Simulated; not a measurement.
# As4Pa2, r2SCAN: a self-consistent calculation at fixed positions

Program: an electronic-structure code (development build), plane waves with its own PAW datasets. The cell is strained, with displaced atoms. It was generated, and needn't be a real material.

## Input

Lengths are in Å, energies in eV and positions fractional. Keys for the starting density, mixing and convergence are left out.

```yaml
crystal:
  lattice:
    - [3.986431, -0.016405, 0.004561]
    - [-0.016405, 3.951387, 0.005996]
    - [0.009342, 0.012281, 8.130464]
  atoms:
    - { symbol: As, position: [0.040406, 0.479138, 0.313816] }
    - { symbol: As, position: [0.477023, 0.032123, 0.657604] }
    - { symbol: As, position: [0.032736, 0.93996, 0.992747] }
    - { symbol: As, position: [0.466485, 0.468469, 0.994562] }
    - { symbol: Pa, position: [0.008845, 0.490715, 0.752811] }
    - { symbol: Pa, position: [0.487574, 0.957442, 0.270773] }
kpoints:
  mp_grid: { grid: [5, 5, 3], shift: [0.0, 0.0, 0.5] }
magnetization:
  spin_polarized: false
scf:
  occupations: { method: gaussian, width: 0.0796 }
  lower_state_search: "off"
hamiltonian:
  pseudopotentials: { kind: paw }
  xc: r2scan
basis:
  ecutwfc: 500
```

## Result

- Free energy: -46778.0298 eV per cell, -7796.3383 eV per atom (its zero depends on the PAW datasets)
- Energy extrapolated to zero smearing: -46778.0277 eV per cell
- Valence electrons: 86
- k-points at the start of the run: 38
- Spin: not polarised

Electrons near each atom are the smooth valence density's integral over a sphere (radii in Å: As 1.40, Pa 1.40). The spheres may overlap, only waves up to 11 Å⁻¹ are summed, and the values aren't ionic charges.

| Atom | Electrons |
|---|---|
| As 1 | 14.42 |
| As 2 | 14.32 |
| As 3 | 14.40 |
| As 4 | 14.37 |
| Pa 5 | 9.84 |
| Pa 6 | 9.76 |

Long-wave Fourier components of the smooth valence density, as its integral over the cell times exp(-iG·r), in electrons:

| h k l | d, Å | Re | Im |
|---|---|---|---|
| 0 0 1 | 8.130 | 13.6 | 0.03 |
| 0 0 2 | 4.065 | -3.57 | 1.70 |
| 1 0 0 | 3.986 | -0.21 | -10.5 |
| 0 1 0 | 3.951 | -0.99 | -0.46 |
| 1 0 1 | 3.583 | 1.58 | -9.55 |
| 1 0 -1 | 3.576 | 4.01 | 4.49 |
| 0 1 1 | 3.558 | -0.76 | 11.1 |
| 0 1 -1 | 3.550 | -5.54 | -4.13 |
| 1 0 2 | 2.849 | -1.94 | 14.0 |
| 1 0 -2 | 2.843 | -3.76 | -16.2 |
| 0 1 2 | 2.838 | 1.30 | -12.3 |
| 0 1 -2 | 2.829 | 4.04 | 17.3 |
| 1 -1 0 | 2.818 | -8.38 | -3.64 |
| 1 1 0 | 2.795 | -8.57 | 5.85 |

This state isn't known to be the ground state.
